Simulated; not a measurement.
# Au2In4, a composed functional: a self-consistent calculation at fixed positions

Program: an electronic-structure code (development build), plane waves with its own PAW datasets. The cell is disordered. It was generated, and needn't be a real material.

## Input

Lengths are in Å, energies in eV and positions fractional. Keys for the starting density, mixing and convergence are left out.

```yaml
crystal:
  lattice:
    - [4.926458, -0.669685, 1.158052]
    - [0.125445, 6.181412, -0.322456]
    - [0.045113, 0.78537, 4.745867]
  atoms:
    - { symbol: Au, position: [0.327932, 0.025346, 0.357491] }
    - { symbol: Au, position: [0.899658, 0.153332, 0.089571] }
    - { symbol: In, position: [0.477129, 0.282698, 0.789241] }
    - { symbol: In, position: [0.102794, 0.594751, 0.687159] }
    - { symbol: In, position: [0.625393, 0.836301, 0.764068] }
    - { symbol: In, position: [0.757011, 0.58676, 0.265128] }
kpoints:
  mp_grid: { grid: [4, 3, 4], shift: [0.0, 0.5, 0.0] }
magnetization:
  spin_polarized: false
scf:
  occupations: { method: methfessel_paxton, width: 0.1207 }
  lower_state_search: "off"
hamiltonian:
  pseudopotentials: { kind: paw }
  xc: { exchange: r2scan, correlation: pbe }
basis:
  ecutwfc: 500
```

## Result

- Free energy: -48768.9471 eV per cell, -8128.1578 eV per atom (its zero depends on the PAW datasets)
- Energy extrapolated to zero smearing: -48768.9469 eV per cell
- Valence electrons: 90
- k-points at the start of the run: 26
- Spin: not polarised

Electrons near each atom are the smooth valence density's integral over a sphere (radii in Å: Au 1.40, In 1.40). The spheres may overlap, only waves up to 11 Å⁻¹ are summed, and the values aren't ionic charges.

| Atom | Electrons |
|---|---|
| Au 1 | 17.79 |
| Au 2 | 17.77 |
| In 3 | 11.43 |
| In 4 | 11.45 |
| In 5 | 11.43 |
| In 6 | 11.44 |

Long-wave Fourier components of the smooth valence density, as its integral over the cell times exp(-iG·r), in electrons:

| h k l | d, Å | Re | Im |
|---|---|---|---|
| 0 1 0 | 6.082 | 10.9 | -5.81 |
| 1 0 0 | 4.932 | -3.43 | 5.28 |
| 0 0 1 | 4.654 | 1.90 | -1.22 |
| 1 -1 0 | 4.150 | -4.43 | -6.75 |
| 0 1 1 | 3.979 | -5.43 | -24.1 |
| 1 0 1 | 3.853 | 11.8 | 6.57 |
| 1 1 0 | 3.575 | -10.9 | -7.58 |
| 0 1 -1 | 3.466 | 8.17 | -0.69 |
| 1 -1 1 | 3.255 | -4.54 | 14.1 |
| 1 1 1 | 3.254 | -13.9 | -3.34 |
| 1 0 -1 | 3.055 | 3.96 | 22.0 |
| 0 2 0 | 3.041 | 2.91 | -19.0 |
| 1 -1 -1 | 2.961 | 15.0 | 19.2 |
| 1 -2 0 | 2.783 | 1.53 | 8.15 |

This state isn't known to be the ground state.
